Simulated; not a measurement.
# Sc3Ag3Sn3, a composed functional: a self-consistent calculation at fixed positions

Program: an electronic-structure code (development build), plane waves with its own PAW datasets. The cell is a crystal's, with a point defect. It was generated, and needn't be a real material.

## Input

Lengths are in Å, energies in eV and positions fractional. Keys for the starting density, mixing and convergence are left out.

```yaml
crystal:
  lattice:
    - [3.635508, 6.240699, 0.015827]
    - [-3.751605, 6.307727, -0.099698]
    - [0.070779, -0.029668, 4.434764]
  atoms:
    - { symbol: Sc, position: [0.550549, 0.473175, 0.555095] }
    - { symbol: Sc, position: [0.451253, 0.980276, 0.413021] }
    - { symbol: Sc, position: [0.983983, 0.595425, 0.558025] }
    - { symbol: Ag, position: [0.237577, 0.750487, 0.034632] }
    - { symbol: Ag, position: [0.717106, 0.048829, 0.997364] }
    - { symbol: Sn, position: [0.022969, 0.256513, 0.013489] }
    - { symbol: Sn, position: [0.698821, 0.673229, 0.019771] }
    - { symbol: Ag, position: [0.311841, 0.32457, 0.974439] }
    - { symbol: Sn, position: [0.96199, 0.004947, 0.454957] }
kpoints:
  mp_grid: { grid: [3, 3, 4], shift: [0.0, 0.0, 0.5] }
magnetization:
  spin_polarized: false
scf:
  occupations: { method: fermi_dirac }
  lower_state_search: "off"
hamiltonian:
  pseudopotentials: { kind: paw }
  xc: { exchange: rpbe, correlation: pbe }
basis:
  ecutwfc: 420
```

## Result

- Free energy: -47314.9188 eV per cell, -5257.2132 eV per atom (its zero depends on the PAW datasets)
- Energy extrapolated to zero smearing: -47314.8200 eV per cell
- Valence electrons: 132
- k-points at the start of the run: 18
- Spin: not polarised

Electrons near each atom are the smooth valence density's integral over a sphere (radii in Å: Sc 1.40, Ag 1.40, Sn 1.40). The spheres may overlap, only waves up to 11 Å⁻¹ are summed, and the values aren't ionic charges.

| Atom | Electrons |
|---|---|
| Sc 1 | 9.31 |
| Sc 2 | 9.41 |
| Sc 3 | 9.47 |
| Ag 4 | 18.07 |
| Ag 5 | 18.19 |
| Sn 6 | 12.41 |
| Sn 7 | 12.52 |
| Ag 8 | 18.30 |
| Sn 9 | 12.36 |

Long-wave Fourier components of the smooth valence density, as the integral over the cell of the density times exp(-iG·r), in electrons:

| h k l | d, Å | Re | Im |
|---|---|---|---|
| 0 1 0 | 6.414 | 6.92 | -0.15 |
| 1 0 0 | 6.314 | 2.65 | -2.56 |
| 1 1 0 | 6.273 | 1.24 | 12.5 |
| 0 0 1 | 4.433 | 34.8 | -4.35 |
| 0 1 -1 | 3.706 | -5.22 | 4.15 |
| 1 -1 0 | 3.692 | 6.32 | 13.5 |
| 1 2 0 | 3.667 | 17.7 | 21.5 |
| 1 0 1 | 3.663 | -5.81 | -8.76 |
| 1 1 -1 | 3.643 | -0.94 | 10.9 |
| 2 1 0 | 3.611 | 7.83 | -9.04 |
| 1 1 1 | 3.598 | -11.4 | 5.73 |
| 1 0 -1 | 3.594 | -2.35 | -8.21 |
| 0 1 1 | 3.590 | 4.39 | -18.3 |
| 0 2 0 | 3.207 | -0.27 | -6.27 |

This state isn't known to be the ground state.
